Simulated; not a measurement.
# ScGe, PBE with spin-orbit coupling: a self-consistent calculation at fixed positions

Program: an electronic-structure code (development build), plane waves with its own PAW datasets. The cell is a known structure type with other elements put in, at an estimated volume. It was generated, and needn't be a real material.

## Input

Lengths are in Å, energies in eV and positions fractional. Keys for the starting density, mixing and convergence are left out.

```yaml
crystal:
  lattice:
    - [0.0, 2.670668, 2.670668]
    - [2.670668, 0.0, 2.670668]
    - [2.670668, 2.670668, 0.0]
  atoms:
    - { symbol: Sc, position: [0.0, 0.0, 0.0] }
    - { symbol: Ge, position: [0.5, 0.5, 0.5] }
kpoints:
  mp_grid: { grid: [6, 6, 6], shift: [0.0, 0.0, 0.0] }
magnetization:
  noncollinear: true
  spin_orbit: true
scf:
  occupations: { method: fermi_dirac }
hamiltonian:
  pseudopotentials: { kind: paw_fr }
  xc: pbe
basis:
  ecutwfc: 420
```

## Result

- Free energy: -6431.9883 eV per cell, -3215.9942 eV per atom (its zero depends on the PAW datasets)
- Energy extrapolated to zero smearing: -6431.9676 eV per cell
- Valence electrons: 25
- k-points at the start of the run: 16
- Spin: spinor wavefunctions, with every site's spin moment under 0.01 μB

Electrons near each atom are the smooth valence density's integral over a sphere (radii in Å: Sc 1.40, Ge 1.40). The spheres may overlap, only waves up to 11 Å⁻¹ are summed, and the values aren't ionic charges.

| Atom | Electrons |
|---|---|
| Sc 1 | 9.75 |
| Ge 2 | 13.19 |

Long-wave Fourier components of the smooth valence density, as the integral over the cell of the density times exp(-iG·r), in electrons:

| h k l | d, Å | Re | Im |
|---|---|---|---|
| 0 1 0 | 3.084 | -3.38 | 0.00 |
| 1 0 0 | 3.084 | -3.38 | 0.00 |
| 1 1 1 | 3.084 | -3.38 | 0.00 |
| 0 0 1 | 3.084 | -3.38 | 0.00 |
| 0 1 1 | 2.671 | 14.7 | 0.00 |
| 1 0 1 | 2.671 | 14.7 | 0.00 |
| 1 1 0 | 2.671 | 14.7 | 0.00 |
| 0 1 -1 | 1.888 | 10.7 | 0.00 |
| 1 0 -1 | 1.888 | 10.7 | 0.00 |
| 1 1 2 | 1.888 | 10.7 | 0.00 |
| 1 2 1 | 1.888 | 10.7 | 0.00 |
| 1 -1 0 | 1.888 | 10.7 | 0.00 |
| 2 1 1 | 1.888 | 10.7 | 0.00 |
| 0 2 1 | 1.611 | -3.15 | 0.00 |

This state isn't known to be the ground state.
